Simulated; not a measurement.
# Li5O6V, PBE: a self-consistent calculation at fixed positions

Program: an electronic-structure code (development build), plane waves with its own PAW datasets. The cell is a known structure type with other elements put in, then strained and with its atoms displaced. It was generated, and needn't be a real material.

## Input

Lengths are in Å, energies in eV and positions fractional. Keys for the starting density, mixing and convergence are left out.

```yaml
crystal:
  lattice:
    - [2.555903, 4.414262, -0.003374]
    - [2.515108, -4.390584, -0.011129]
    - [1.754472, 0.003938, -4.719948]
  atoms:
    - { symbol: Li, position: [0.663167, 0.3164, 0.043825] }
    - { symbol: Li, position: [0.338136, 0.622935, 0.054768] }
    - { symbol: Li, position: [0.842636, 0.195408, 0.503595] }
    - { symbol: Li, position: [0.164982, 0.7763, 0.501032] }
    - { symbol: O, position: [0.632338, 0.94363, 0.225701] }
    - { symbol: O, position: [0.102195, 0.385683, 0.731283] }
    - { symbol: O, position: [0.385264, 0.081462, 0.742423] }
    - { symbol: O, position: [0.89832, 0.626849, 0.224953] }
    - { symbol: O, position: [0.773697, 0.759488, 0.820216] }
    - { symbol: O, position: [0.281751, 0.23835, 0.215335] }
    - { symbol: Li, position: [0.515966, 0.503275, 0.482008] }
    - { symbol: V, position: [0.997143, 0.996516, 0.018095] }
kpoints:
  mp_grid: { grid: [4, 4, 4], shift: [0.0, 0.5, 0.0] }
magnetization:
  spin_polarized: false
scf:
  occupations: { method: fermi_dirac }
  lower_state_search: "off"
hamiltonian:
  pseudopotentials: { kind: paw }
  xc: pbe
basis:
  ecutwfc: 420
```

## Result

- Free energy: -7346.7732 eV per cell, -612.2311 eV per atom (its zero depends on the PAW datasets)
- Energy extrapolated to zero smearing: -7346.6244 eV per cell
- Valence electrons: 64
- k-points at the start of the run: 32
- Spin: not polarised

Electrons near each atom are the smooth valence density's integral over a sphere (radii in Å: Li 1.40, O 0.95, V 1.40). The spheres may overlap, only waves up to 11 Å⁻¹ are summed, and the values aren't ionic charges.

| Atom | Electrons |
|---|---|
| Li 1 | 4.25 |
| Li 2 | 3.66 |
| Li 3 | 3.31 |
| Li 4 | 3.33 |
| O 5 | 5.70 |
| O 6 | 5.60 |
| O 7 | 5.52 |
| O 8 | 5.75 |
| O 9 | 5.62 |
| O 10 | 5.64 |
| Li 11 | 3.79 |
| V 12 | 14.15 |

Long-wave Fourier components of the smooth valence density, as its integral over the cell times exp(-iG·r), in electrons:

| h k l | d, Å | Re | Im |
|---|---|---|---|
| 0 0 1 | 4.715 | 12.0 | -3.14 |
| 1 -1 0 | 4.402 | 12.3 | -1.58 |
| 1 0 0 | 4.196 | 8.28 | 0.79 |
| 0 1 0 | 4.163 | 8.79 | -0.62 |
| 1 0 1 | 3.766 | 10.5 | 3.87 |
| 0 1 1 | 3.747 | 10.3 | 1.21 |
| 1 -1 -1 | 3.221 | 11.7 | 0.39 |
| 1 -1 1 | 3.215 | 9.31 | -1.95 |
| 1 0 -1 | 2.741 | 2.58 | 1.22 |
| 0 1 -1 | 2.730 | 5.68 | 2.26 |
| 2 -1 0 | 2.507 | 4.91 | 0.66 |
| 1 1 1 | 2.502 | 5.76 | -0.19 |
| 1 -2 0 | 2.486 | 2.93 | -1.18 |
| 2 -1 1 | 2.404 | -5.54 | -1.26 |

This state isn't known to be the ground state.
